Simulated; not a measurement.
# Pb2Ti2O6, r2SCAN +U: a self-consistent calculation at fixed positions

Program: an electronic-structure code (development build), plane waves with its own PAW datasets. The cell matches entry 2107522 of the Crystallography Open Database, at 0.984 times its volume per atom.

## Input

Lengths are in Å, energies in eV and positions fractional. Keys for the starting density, mixing and convergence are left out.

```yaml
crystal:
  lattice:
    - [3.883319, 3.883319, 0.0]
    - [3.883319, -3.883319, 0.0]
    - [0.0, 0.0, 4.11844863]
  atoms:
    - { symbol: Pb, position: [0.0, 0.0, 0.0] }
    - { symbol: Pb, position: [0.5, 0.5, 0.0] }
    - { symbol: Ti, position: [0.0, 0.5, 0.5368] }
    - { symbol: Ti, position: [0.5, 0.0, 0.5368] }
    - { symbol: O, position: [0.0, 0.5, 0.11] }
    - { symbol: O, position: [0.5, 0.0, 0.11] }
    - { symbol: O, position: [0.25, 0.25, 0.609] }
    - { symbol: O, position: [0.75, 0.75, 0.609] }
    - { symbol: O, position: [0.25, 0.75, 0.609] }
    - { symbol: O, position: [0.75, 0.25, 0.609] }
kpoints:
  mp_grid: { grid: [4, 4, 5], shift: [0.0, 0.0, 0.5] }
magnetization:
  spin_polarized: true
scf:
  occupations: { method: methfessel_paxton, width: 0.1281 }
hamiltonian:
  pseudopotentials: { kind: paw }
  xc: r2scan
  hubbard: { projectors: atomic, sites: [{ species: Ti, l: d, u_eff: 4.49 }] }
basis:
  ecutwfc: 500
```

## Result

- Free energy: -32261.5833 eV per cell, -3226.1583 eV per atom (its zero depends on the PAW datasets)
- Energy extrapolated to zero smearing: -32261.5833 eV per cell
- Valence electrons: 88
- k-points at the start of the run: 18
- Spin: collinear, with every site's spin moment under 0.01 μB

Electrons near each atom are the smooth valence density's integral over a sphere (radii in Å: Pb 1.40, Ti 1.40, O 0.95). The spheres may overlap, only waves up to 11 Å⁻¹ are summed, and the values aren't ionic charges.

| Atom | Electrons |
|---|---|
| Pb 1 | 11.84 |
| Pb 2 | 11.84 |
| Ti 3 | 12.05 |
| Ti 4 | 12.05 |
| O 5 | 5.76 |
| O 6 | 5.76 |
| O 7 | 5.77 |
| O 8 | 5.77 |
| O 9 | 5.77 |
| O 10 | 5.77 |

Long-wave Fourier components of the smooth valence density, as its integral over the cell times exp(-iG·r), in electrons:

| h k l | d, Å | Re | Im |
|---|---|---|---|
| 0 0 1 | 4.118 | -5.90 | 10.4 |
| 1 1 0 | 3.883 | -8.57 | 0.00 |
| 1 -1 0 | 3.883 | -8.57 | 0.00 |
| 1 1 1 | 2.825 | 20.5 | 2.43 |
| 1 1 -1 | 2.825 | 20.5 | -2.43 |
| 1 -1 1 | 2.825 | 20.5 | 2.43 |
| 1 -1 -1 | 2.825 | 20.5 | -2.43 |
| 0 2 0 | 2.746 | 18.2 | 0.00 |
| 2 0 0 | 2.746 | 18.2 | 0.00 |
| 0 2 1 | 2.285 | 16.6 | -11.3 |
| 0 2 -1 | 2.285 | 16.6 | 11.3 |
| 2 0 1 | 2.285 | 16.6 | -11.3 |
| 2 0 -1 | 2.285 | 16.6 | 11.3 |
| 0 0 2 | 2.059 | 21.5 | -23.3 |

This state isn't known to be the ground state.
